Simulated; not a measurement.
# Ga4ErV2, PBE: a self-consistent calculation at fixed positions

Program: an electronic-structure code (development build), plane waves with its own PAW datasets. The cell is strained, with displaced atoms. It was generated, and needn't be a real material.

## Input

Lengths are in Å, energies in eV and positions fractional. Keys for the starting density, mixing and convergence are left out.

```yaml
crystal:
  lattice:
    - [0.001438, -0.002887, 5.303562]
    - [3.336348, -3.294999, 2.6545]
    - [3.362864, 3.322953, -2.652692]
  atoms:
    - { symbol: Ga, position: [0.265367, 0.06876, 0.662162] }
    - { symbol: Ga, position: [0.299158, 0.356188, 0.01103] }
    - { symbol: Ga, position: [0.642628, 0.026124, 0.421821] }
    - { symbol: Ga, position: [0.642869, 0.591462, 0.948187] }
    - { symbol: Er, position: [0.935658, 0.052623, 0.995143] }
    - { symbol: V, position: [0.76513, 0.488707, 0.516271] }
    - { symbol: V, position: [0.211136, 0.548339, 0.441119] }
kpoints:
  mp_grid: { grid: [4, 4, 4], shift: [0.5, 0.5, 0.0] }
magnetization:
  spin_polarized: false
scf:
  occupations: { method: fermi_dirac }
  lower_state_search: "off"
hamiltonian:
  pseudopotentials: { kind: paw }
  xc: pbe
basis:
  ecutwfc: 420
```

## Result

- Free energy: -33043.1074 eV per cell, -4720.4439 eV per atom (its zero depends on the PAW datasets)
- Energy extrapolated to zero smearing: -33042.7657 eV per cell
- Valence electrons: 100
- k-points at the start of the run: 32
- Spin: not polarised

Electrons near each atom are the smooth valence density's integral over a sphere (radii in Å: Ga 1.40, Er 1.40, V 1.40). The spheres may overlap, only waves up to 11 Å⁻¹ are summed, and the values aren't ionic charges.

| Atom | Electrons |
|---|---|
| Ga 1 | 12.53 |
| Ga 2 | 12.50 |
| Ga 3 | 12.24 |
| Ga 4 | 12.27 |
| Er 5 | 20.17 |
| V 6 | 12.21 |
| V 7 | 12.13 |

Long-wave Fourier components of the smooth valence density, as its integral over the cell times exp(-iG·r), in electrons:

| h k l | d, Å | Re | Im |
|---|---|---|---|
| 0 0 1 | 4.727 | 3.47 | 4.73 |
| 0 1 0 | 4.687 | 1.09 | -12.6 |
| 1 1 0 | 4.159 | 2.28 | -0.43 |
| 1 0 -1 | 4.157 | 4.91 | 1.91 |
| 1 1 -1 | 4.140 | -1.36 | -1.57 |
| 1 0 0 | 4.136 | 1.93 | 3.02 |
| 0 1 1 | 3.349 | 6.75 | -2.55 |
| 0 1 -1 | 3.307 | 3.28 | -9.43 |
| 2 1 -1 | 2.652 | 27.1 | 22.6 |
| 1 0 -2 | 2.610 | 16.7 | 16.5 |
| 1 1 1 | 2.610 | 30.9 | -3.00 |
| 1 2 0 | 2.598 | 12.0 | 7.05 |
| 1 1 -2 | 2.596 | 21.9 | 4.11 |
| 1 -1 -1 | 2.596 | 20.6 | 0.92 |

This state isn't known to be the ground state.
